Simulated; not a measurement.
# Ni2GaSi2, PBEsol with spin-orbit coupling: a self-consistent calculation at fixed positions

Program: an electronic-structure code (development build), plane waves with its own PAW datasets. The cell is a known structure type with other elements put in, then strained and with its atoms displaced. It was generated, and needn't be a real material.

## Input

Lengths are in Å, energies in eV and positions fractional. Keys for the starting density, mixing and convergence are left out.

```yaml
crystal:
  lattice:
    - [0.028374, 3.784971, -0.002274]
    - [3.812766, 0.028374, -0.101073]
    - [2.04283, 1.909423, -4.874398]
  atoms:
    - { symbol: Ni, position: [0.740214, 0.262823, 0.494104], spin: 2, spin_axis: [0.36353, 0.33979, -0.86741] }
    - { symbol: Ni, position: [0.241807, 0.755023, 0.503423], spin: 2, spin_axis: [0.36353, 0.33979, -0.86741] }
    - { symbol: Ga, position: [0.977876, 0.97839, 0.013546] }
    - { symbol: Si, position: [0.412286, 0.406186, 0.214046] }
    - { symbol: Si, position: [0.621997, 0.601724, 0.784496] }
kpoints:
  mp_grid: { grid: [5, 5, 4], shift: [0.5, 0.0, 0.0] }
magnetization:
  noncollinear: true
  spin_orbit: true
scf:
  occupations: { method: gaussian, width: 0.1819 }
hamiltonian:
  pseudopotentials: { kind: paw_fr }
  xc: pbesol
basis:
  ecutwfc: 420
```

## Result

- Free energy: -16597.3291 eV per cell, -3319.4658 eV per atom (its zero depends on the PAW datasets)
- Energy extrapolated to zero smearing: -16597.3123 eV per cell
- Valence electrons: 57
- k-points at the start of the run: 100
- Spin: spinor wavefunctions, with every site's spin moment under 0.01 μB

Electrons near each atom are the smooth valence density's integral over a sphere (radii in Å: Ni 1.38, Ga 1.40, Si 1.40). The spheres may overlap, only waves up to 11 Å⁻¹ are summed, and the values aren't ionic charges.

| Atom | Electrons |
|---|---|
| Ni 1 | 17.97 |
| Ni 2 | 17.97 |
| Ga 3 | 11.92 |
| Si 4 | 3.90 |
| Si 5 | 3.83 |

Long-wave Fourier components of the smooth valence density, as its integral over the cell times exp(-iG·r), in electrons:

| h k l | d, Å | Re | Im |
|---|---|---|---|
| 0 0 1 | 4.818 | -19.9 | -1.18 |
| 0 1 1 | 3.607 | 7.26 | 0.56 |
| 1 0 1 | 3.523 | 8.37 | 0.85 |
| 1 0 0 | 3.522 | 7.07 | 1.62 |
| 0 1 0 | 3.481 | 6.41 | 1.42 |
| 1 1 1 | 2.705 | -15.9 | 1.17 |
| 1 -1 0 | 2.665 | -15.5 | -3.00 |
| 0 1 2 | 2.521 | 9.48 | -0.31 |
| 1 0 2 | 2.450 | 6.80 | -0.41 |
| 1 0 -1 | 2.448 | 7.53 | 1.69 |
| 0 0 2 | 2.409 | 31.1 | -0.98 |
| 1 1 2 | 2.397 | 31.9 | 1.21 |
| 0 1 -1 | 2.395 | 9.21 | 1.64 |
| 1 -1 -1 | 2.368 | 31.6 | 3.18 |

This state isn't known to be the ground state.
